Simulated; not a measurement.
# Al2N2LuFe2O4, r2SCAN +U: a self-consistent calculation at fixed positions

Program: an electronic-structure code (development build), plane waves with its own PAW datasets. The cell is a stack of two films. It was generated, and needn't be a real material.

## Input

Lengths are in Å, energies in eV and positions fractional. Keys for the starting density, mixing and convergence are left out.

```yaml
crystal:
  lattice:
    - [3.240844, -0.114947, -0.06428]
    - [-1.719969, 2.828528, 0.021046]
    - [-0.284133, -0.056627, 14.67259]
  atoms:
    - { symbol: Al, position: [0.942773, 0.727578, 0.096933] }
    - { symbol: Al, position: [0.267753, 0.394995, 0.250281] }
    - { symbol: "N", position: [0.947776, 0.746455, 0.215697] }
    - { symbol: "N", position: [0.268208, 0.383692, 0.058303] }
    - { symbol: Lu, position: [0.737275, 0.296382, 0.954734] }
    - { symbol: Fe, position: [0.057474, 0.959083, 0.724762], spin: 4.0 }
    - { symbol: Fe, position: [0.730591, 0.295001, 0.538002], spin: 4.0 }
    - { symbol: O, position: [0.04653, 0.946109, 0.557802] }
    - { symbol: O, position: [0.727495, 0.282337, 0.706671] }
    - { symbol: O, position: [0.058239, 0.959164, 0.877945] }
    - { symbol: O, position: [0.72153, 0.295653, 0.391831] }
kpoints:
  mp_grid: { grid: [7, 6, 2], shift: [0.0, 0.5, 0.5] }
magnetization:
  spin_polarized: true
scf:
  occupations: { method: fermi_dirac }
hamiltonian:
  pseudopotentials: { kind: paw }
  xc: r2scan
  hubbard:
    projectors: all-electron-ortho-atomic
    sites: [{ species: Fe, l: d, u_eff: 1.99 }]
basis:
  ecutwfc: 500
```

## Result

- Free energy: -27842.3981 eV per cell, -2531.1271 eV per atom (its zero depends on the PAW datasets)
- Energy extrapolated to zero smearing: -27842.3478 eV per cell
- Valence electrons: 97
- k-points at the start of the run: 42
- Spin: collinear
- Total spin moment of the cell: about 9.2 μB

Electrons near each atom are the smooth valence density's integral over a sphere (radii in Å: Al 1.40, N 1.02, Lu 1.40, Fe 1.40, O 0.95). The spheres may overlap, only waves up to 11 Å⁻¹ are summed, and the values aren't ionic charges. The spin moments are the program's own, from other spheres that don't overlap.

| Atom | Electrons | Spin moment, μB |
|---|---|---|
| Al 1 | 3.85 | -0.01 |
| Al 2 | 2.61 | 0.00 |
| N 3 | 5.23 | 0.00 |
| N 4 | 5.17 | -0.01 |
| Lu 5 | 23.54 | -0.04 |
| Fe 6 | 15.99 | 3.37 |
| Fe 7 | 15.85 | 3.68 |
| O 8 | 5.85 | 0.33 |
| O 9 | 5.85 | 0.27 |
| O 10 | 5.76 | 0.01 |
| O 11 | 5.40 | 0.67 |

Long-wave Fourier components of the smooth valence density, as its integral over the cell times exp(-iG·r), in electrons:

| h k l | d, Å | Re | Im |
|---|---|---|---|
| 0 0 1 | 14.664 | 6.17 | 23.3 |
| 0 0 2 | 7.332 | 17.1 | -1.52 |
| 0 0 3 | 4.888 | 9.21 | 12.4 |
| 0 0 4 | 3.666 | 21.6 | 15.2 |
| 0 0 5 | 2.933 | -9.84 | 32.9 |
| 1 -1 0 | 2.882 | -13.6 | -26.9 |
| 1 -1 -1 | 2.845 | -10.2 | 0.82 |
| 1 -1 1 | 2.812 | 8.77 | 4.89 |
| 0 1 0 | 2.766 | 6.10 | -27.7 |
| 0 1 -1 | 2.723 | -12.2 | -16.4 |
| 0 1 1 | 2.713 | 1.60 | 10.6 |
| 1 -1 -2 | 2.710 | -24.5 | 9.18 |
| 1 0 0 | 2.708 | 17.2 | 26.1 |
| 1 0 -1 | 2.681 | 2.34 | -11.2 |

This state isn't known to be the ground state.
